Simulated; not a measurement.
# RuAu, r2SCAN: a self-consistent calculation at fixed positions

Program: an electronic-structure code (development build), plane waves with its own PAW datasets. The cell is a known structure type with other elements put in, at an estimated volume. It was generated, and needn't be a real material.

## Input

Lengths are in Å, energies in eV and positions fractional. Keys for the starting density, mixing and convergence are left out.

```yaml
crystal:
  lattice:
    - [3.30854355, 0.0, 0.0]
    - [0.0, 3.30854355, 0.0]
    - [0.0, 0.0, 3.30854355]
  atoms:
    - { symbol: Ru, position: [0.0, 0.0, 0.0] }
    - { symbol: Au, position: [0.5, 0.5, 0.5] }
kpoints:
  mp_grid: { grid: [5, 5, 5], shift: [0.5, 0.5, 0.5] }
magnetization:
  spin_polarized: false
scf:
  occupations: { method: fermi_dirac }
  lower_state_search: "off"
hamiltonian:
  pseudopotentials: { kind: paw }
  xc: r2scan
basis:
  ecutwfc: 500
```

## Result

- Free energy: -19052.5313 eV per cell, -9526.2657 eV per atom (its zero depends on the PAW datasets)
- Energy extrapolated to zero smearing: -19052.4840 eV per cell
- Valence electrons: 35
- k-points at the start of the run: 10
- Spin: not polarised

Electrons near each atom are the smooth valence density's integral over a sphere (radii in Å: Ru 1.40, Au 1.40). The spheres may overlap, only waves up to 11 Å⁻¹ are summed, and the values aren't ionic charges.

| Atom | Electrons |
|---|---|
| Ru 1 | 14.72 |
| Au 2 | 17.85 |

Long-wave Fourier components of the smooth valence density, as its integral over the cell times exp(-iG·r), in electrons:

| h k l | d, Å | Re | Im |
|---|---|---|---|
| 0 0 1 | 3.308 | -2.26 | 0.00 |
| 0 1 0 | 3.308 | -2.26 | 0.00 |
| 1 0 0 | 3.308 | -2.26 | 0.00 |
| 0 1 1 | 2.340 | 16.2 | 0.00 |
| 0 1 -1 | 2.340 | 16.2 | 0.00 |
| 1 0 1 | 2.340 | 16.2 | 0.00 |
| 1 0 -1 | 2.340 | 16.2 | 0.00 |
| 1 1 0 | 2.340 | 16.2 | 0.00 |
| 1 -1 0 | 2.340 | 16.2 | 0.00 |
| 1 1 1 | 1.910 | -1.16 | 0.00 |
| 1 1 -1 | 1.910 | -1.16 | 0.00 |
| 1 -1 1 | 1.910 | -1.16 | 0.00 |
| 1 -1 -1 | 1.910 | -1.16 | 0.00 |
| 0 0 2 | 1.654 | 8.90 | 0.00 |

This state isn't known to be the ground state.
